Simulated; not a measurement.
# HgTm, r2SCAN: a self-consistent calculation at fixed positions

Program: an electronic-structure code (development build), plane waves with its own PAW datasets. The cell is a known structure type with other elements put in, then strained and with its atoms displaced. It was generated, and needn't be a real material.

## Input

Lengths are in Å, energies in eV and positions fractional. Keys for the starting density, mixing and convergence are left out.

```yaml
crystal:
  lattice:
    - [3.579723, -0.005193, -0.023917]
    - [-0.005193, 3.655847, -0.044971]
    - [-0.023917, -0.044971, 3.446947]
  atoms:
    - { symbol: Hg, position: [0.979154, 0.989606, 0.987843] }
    - { symbol: Tm, position: [0.487803, 0.449964, 0.504172] }
kpoints:
  mp_grid: { grid: [5, 5, 5], shift: [0.5, 0.0, 0.0] }
magnetization:
  spin_polarized: false
scf:
  occupations: { method: gaussian, width: 0.2551 }
  lower_state_search: standard
hamiltonian:
  pseudopotentials: { kind: paw }
  xc: r2scan
basis:
  ecutwfc: 500
```

## Result

- Free energy: -26750.9432 eV per cell, -13375.4716 eV per atom (its zero depends on the PAW datasets)
- Energy extrapolated to zero smearing: -26750.8040 eV per cell
- Valence electrons: 43
- k-points at the start of the run: 63
- Spin: not polarised

Electrons near each atom are the smooth valence density's integral over a sphere (radii in Å: Hg 1.40, Tm 1.40). The spheres may overlap, only waves up to 11 Å⁻¹ are summed, and the values aren't ionic charges.

| Atom | Electrons |
|---|---|
| Hg 1 | 18.82 |
| Tm 2 | 20.92 |

Long-wave Fourier components of the smooth valence density, as the integral over the cell of the density times exp(-iG·r), in electrons:

| h k l | d, Å | Re | Im |
|---|---|---|---|
| 0 1 0 | 3.655 | -2.17 | -4.47 |
| 1 0 0 | 3.579 | -3.09 | 0.54 |
| 0 0 1 | 3.446 | -3.09 | 1.51 |
| 1 -1 0 | 2.561 | 24.6 | -2.65 |
| 1 1 0 | 2.553 | 23.6 | 7.51 |
| 0 1 -1 | 2.540 | 24.0 | 4.62 |
| 1 0 -1 | 2.500 | 24.4 | 2.01 |
| 0 1 1 | 2.476 | 23.6 | 5.42 |
| 1 0 1 | 2.466 | 23.9 | 2.82 |
| 1 1 -1 | 2.079 | -3.07 | -3.97 |
| 1 -1 1 | 2.064 | -3.73 | 4.30 |
| 1 -1 -1 | 2.048 | -3.81 | 2.44 |
| 1 1 1 | 2.025 | -3.59 | -2.14 |
| 0 2 0 | 1.827 | 15.1 | 7.09 |

This state isn't known to be the ground state. Spin polarisation was switched off, and a magnetic state may lie much lower.
